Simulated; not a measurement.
# W, a composed functional: a self-consistent calculation at fixed positions

Program: an electronic-structure code (development build), plane waves with its own PAW datasets. The cell matches entry 9008558 of the Crystallography Open Database, at 1.030 times its volume per atom.

## Input

Lengths are in Å, energies in eV and positions fractional. Keys for the starting density, mixing and convergence are left out.

```yaml
crystal:
  lattice:
    - [-1.59784927, 1.59784927, 1.59784927]
    - [1.59784927, -1.59784927, 1.59784927]
    - [1.59784927, 1.59784927, -1.59784927]
  atoms:
    - { symbol: W, position: [0.0, 0.0, 0.0] }
kpoints:
  mp_grid: { grid: [8, 8, 8], shift: [0.5, 0.5, 0.5] }
magnetization:
  spin_polarized: false
scf:
  occupations: { method: fermi_dirac }
  lower_state_search: "off"
hamiltonian:
  pseudopotentials: { kind: paw }
  xc:
    exchange: { pbe: { weight: 1.0, kappa: 0.463, mu: 0.142 } }
    correlation: pbe
basis:
  ecutwfc: 420
```

## Result

- Free energy: -10262.5339 eV per cell, -10262.5339 eV per atom (its zero depends on the PAW datasets)
- Energy extrapolated to zero smearing: -10262.5225 eV per cell
- Valence electrons: 14
- k-points at the start of the run: 26
- Spin: not polarised

Electrons near each atom are the smooth valence density's integral over a sphere (radii in Å: W 1.40). The spheres may overlap, only waves up to 11 Å⁻¹ are summed, and the values aren't ionic charges.

| Atom | Electrons |
|---|---|
| W 1 | 12.59 |

Long-wave Fourier components of the smooth valence density, as its integral over the cell times exp(-iG·r), in electrons:

| h k l | d, Å | Re | Im |
|---|---|---|---|
| 0 0 1 | 2.260 | 4.84 | 0.00 |
| 0 1 0 | 2.260 | 4.84 | 0.00 |
| 0 1 -1 | 2.260 | 4.84 | 0.00 |
| 1 0 0 | 2.260 | 4.84 | 0.00 |
| 1 0 -1 | 2.260 | 4.84 | 0.00 |
| 1 -1 0 | 2.260 | 4.84 | 0.00 |
| 1 1 -1 | 1.598 | 2.20 | 0.00 |
| 1 -1 1 | 1.598 | 2.20 | 0.00 |
| 1 -1 -1 | 1.598 | 2.20 | 0.00 |
| 0 1 1 | 1.305 | 1.06 | 0.00 |
| 0 1 -2 | 1.305 | 1.06 | 0.00 |
| 0 2 -1 | 1.305 | 1.06 | 0.00 |
| 1 0 1 | 1.305 | 1.06 | 0.00 |
| 1 0 -2 | 1.305 | 1.06 | 0.00 |

This state isn't known to be the ground state.
